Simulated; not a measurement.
# Fe2Nd, r2SCAN: a self-consistent calculation at fixed positions

Program: an electronic-structure code (development build), plane waves with its own PAW datasets. The cell is a known structure type with other elements put in, at an estimated volume. It was generated, and needn't be a real material.

## Input

Lengths are in Å, energies in eV and positions fractional. Keys for the starting density, mixing and convergence are left out.

```yaml
crystal:
  lattice:
    - [2.02434373, 3.50626593, 0.0]
    - [-2.02434373, 3.50626593, 0.0]
    - [0.0, 0.0, 3.91577563]
  atoms:
    - { symbol: Fe, position: [0.3333, 0.3334, 0.5] }
    - { symbol: Fe, position: [0.6666, 0.6667, 0.5] }
    - { symbol: Nd, position: [0.0, 0.0, 0.0] }
kpoints:
  mp_grid: { grid: [5, 5, 5], shift: [0.0, 0.0, 0.0] }
magnetization:
  spin_polarized: false
scf:
  occupations: { method: fermi_dirac, width: 0.019 }
  lower_state_search: standard
hamiltonian:
  pseudopotentials: { kind: paw }
  xc: r2scan
basis:
  ecutwfc: 500
```

## Result

- Free energy: -16311.9751 eV per cell, -5437.3250 eV per atom (its zero depends on the PAW datasets)
- Energy extrapolated to zero smearing: -16311.9637 eV per cell
- Valence electrons: 46
- k-points at the start of the run: 63 (the crystal's symmetry wasn't imposed)
- Spin: not polarised

Electrons near each atom are the smooth valence density's integral over a sphere (radii in Å: Fe 1.40, Nd 1.40). The spheres may overlap, only waves up to 11 Å⁻¹ are summed, and the values aren't ionic charges.

| Atom | Electrons |
|---|---|
| Fe 1 | 15.82 |
| Fe 2 | 15.82 |
| Nd 3 | 11.52 |

Long-wave Fourier components of the smooth valence density, as the integral over the cell of the density times exp(-iG·r), in electrons:

| h k l | d, Å | Re | Im |
|---|---|---|---|
| 0 0 1 | 3.916 | -17.4 | 0.00 |
| 0 1 0 | 3.506 | -4.64 | 0.00 |
| 1 0 0 | 3.506 | -4.64 | 0.00 |
| 1 1 0 | 3.506 | -4.64 | 0.00 |
| 0 1 1 | 2.612 | 15.8 | 0.00 |
| 0 1 -1 | 2.612 | 15.8 | 0.00 |
| 1 0 1 | 2.612 | 15.8 | 0.00 |
| 1 0 -1 | 2.612 | 15.8 | 0.00 |
| 1 1 1 | 2.612 | 15.8 | 0.00 |
| 1 1 -1 | 2.612 | 15.8 | 0.00 |
| 1 -1 0 | 2.024 | 20.1 | 0.01 |
| 1 2 0 | 2.024 | 20.1 | -0.01 |
| 2 1 0 | 2.024 | 20.1 | 0.01 |
| 0 0 2 | 1.958 | 19.3 | 0.00 |

This state isn't known to be the ground state. Spin polarisation was switched off, and a magnetic state may lie much lower.
